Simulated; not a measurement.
# Ni2F4, PBE +U: a self-consistent calculation at fixed positions

Program: an electronic-structure code (development build), plane waves with its own PAW datasets. The cell is a known structure type with other elements put in, at an estimated volume. It was generated, and needn't be a real material.

## Input

Lengths are in Å, energies in eV and positions fractional. Keys for the starting density, mixing and convergence are left out.

```yaml
crystal:
  lattice:
    - [4.79098268, 0.0, 0.0]
    - [0.0, 4.79098268, 0.0]
    - [0.0, 0.0, 3.1493605]
  atoms:
    - { symbol: Ni, position: [0.0, 0.0, 0.0], spin: 2.0 }
    - { symbol: Ni, position: [0.5, 0.5, 0.5], spin: -2.0 }
    - { symbol: F, position: [0.304, 0.304, 0.0] }
    - { symbol: F, position: [0.696, 0.696, 0.0] }
    - { symbol: F, position: [0.804, 0.196, 0.5] }
    - { symbol: F, position: [0.196, 0.804, 0.5] }
kpoints:
  mp_grid: { grid: [4, 4, 6], shift: [0.0, 0.0, 0.0] }
magnetization:
  spin_polarized: true
scf:
  occupations: { method: fermi_dirac, width: 0.0644 }
hamiltonian:
  pseudopotentials: { kind: paw }
  xc: pbe
  hubbard:
    projectors: all-electron-ortho-atomic
    sites: [{ species: Ni, l: d, u_eff: 3.92 }]
basis:
  ecutwfc: 420
```

## Result

- Free energy: -14911.0301 eV per cell, -2485.1717 eV per atom (its zero depends on the PAW datasets)
- Energy extrapolated to zero smearing: -14911.0301 eV per cell
- Valence electrons: 64
- k-points at the start of the run: 28
- Spin: collinear
- Total spin moment of the cell: about 0.0 μB

Electrons near each atom are the smooth valence density's integral over a sphere (radii in Å: Ni 1.38, F 0.96). The spheres may overlap, only waves up to 11 Å⁻¹ are summed, and the values aren't ionic charges. The spin moments are the program's own, from other spheres that don't overlap.

| Atom | Electrons | Spin moment, μB |
|---|---|---|
| Ni 1 | 17.31 | 1.73 |
| Ni 2 | 17.31 | -1.73 |
| F 3 | 6.73 | -0.03 |
| F 4 | 6.73 | -0.03 |
| F 5 | 6.73 | 0.03 |
| F 6 | 6.73 | 0.03 |

Long-wave Fourier components of the smooth valence density, as its integral over the cell times exp(-iG·r), in electrons:

| h k l | d, Å | Re | Im |
|---|---|---|---|
| 1 1 0 | 3.388 | 30.6 | 0.00 |
| 1 -1 0 | 3.388 | 30.6 | 0.00 |
| 0 1 1 | 2.632 | 18.4 | 0.00 |
| 0 1 -1 | 2.632 | 18.4 | 0.00 |
| 1 0 1 | 2.632 | 18.4 | 0.00 |
| 1 0 -1 | 2.632 | 18.4 | 0.00 |
| 0 2 0 | 2.396 | 9.17 | 0.00 |
| 2 0 0 | 2.396 | 9.17 | 0.00 |
| 1 1 1 | 2.307 | -16.3 | 0.00 |
| 1 1 -1 | 2.307 | -16.3 | 0.00 |
| 1 -1 1 | 2.307 | 16.3 | 0.00 |
| 1 -1 -1 | 2.307 | 16.3 | 0.00 |
| 1 2 0 | 2.143 | 10.1 | 0.00 |
| 1 -2 0 | 2.143 | -10.1 | 0.00 |

This state isn't known to be the ground state.
